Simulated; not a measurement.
# CHf, PBEsol: a self-consistent calculation at fixed positions

Program: an electronic-structure code (development build), plane waves with its own PAW datasets. The cell matches entry 9008641 of the Crystallography Open Database, at 1.118 times its volume per atom.

## Input

Lengths are in Å, energies in eV and positions fractional. Keys for the starting density, mixing and convergence are left out.

```yaml
crystal:
  lattice:
    - [0.0, 2.313145, 2.313145]
    - [2.313145, 0.0, 2.313145]
    - [2.313145, 2.313145, 0.0]
  atoms:
    - { symbol: C, position: [0.0, 0.0, 0.0] }
    - { symbol: Hf, position: [0.5, 0.5, 0.5] }
kpoints:
  mp_grid: { grid: [7, 7, 7], shift: [0.0, 0.0, 0.0] }
magnetization:
  spin_polarized: false
scf:
  occupations: { method: fermi_dirac, width: 0.0185 }
  lower_state_search: "off"
hamiltonian:
  pseudopotentials: { kind: paw }
  xc: pbesol
basis:
  ecutwfc: 420
```

## Result

- Free energy: -15846.6936 eV per cell, -7923.3468 eV per atom (its zero depends on the PAW datasets)
- Energy extrapolated to zero smearing: -15846.6927 eV per cell
- Valence electrons: 30
- k-points at the start of the run: 20
- Spin: not polarised

Electrons near each atom are the smooth valence density's integral over a sphere (radii in Å: C 1.06, Hf 1.40). The spheres may overlap, only waves up to 11 Å⁻¹ are summed, and the values aren't ionic charges.

| Atom | Electrons |
|---|---|
| C 1 | 3.89 |
| Hf 2 | 24.32 |

Long-wave Fourier components of the smooth valence density, as its integral over the cell times exp(-iG·r), in electrons:

| h k l | d, Å | Re | Im |
|---|---|---|---|
| 0 0 1 | 2.671 | -13.9 | 0.00 |
| 0 1 0 | 2.671 | -13.9 | 0.00 |
| 1 0 0 | 2.671 | -13.9 | 0.00 |
| 1 1 1 | 2.671 | -13.9 | 0.00 |
| 0 1 1 | 2.313 | 15.8 | 0.00 |
| 1 0 1 | 2.313 | 15.8 | 0.00 |
| 1 1 0 | 2.313 | 15.8 | 0.00 |
| 0 1 -1 | 1.636 | 9.75 | 0.00 |
| 1 0 -1 | 1.636 | 9.75 | 0.00 |
| 1 1 2 | 1.636 | 9.75 | 0.00 |
| 1 2 1 | 1.636 | 9.75 | 0.00 |
| 1 -1 0 | 1.636 | 9.75 | 0.00 |
| 2 1 1 | 1.636 | 9.75 | 0.00 |
| 0 1 2 | 1.395 | -6.45 | 0.00 |

This state isn't known to be the ground state.
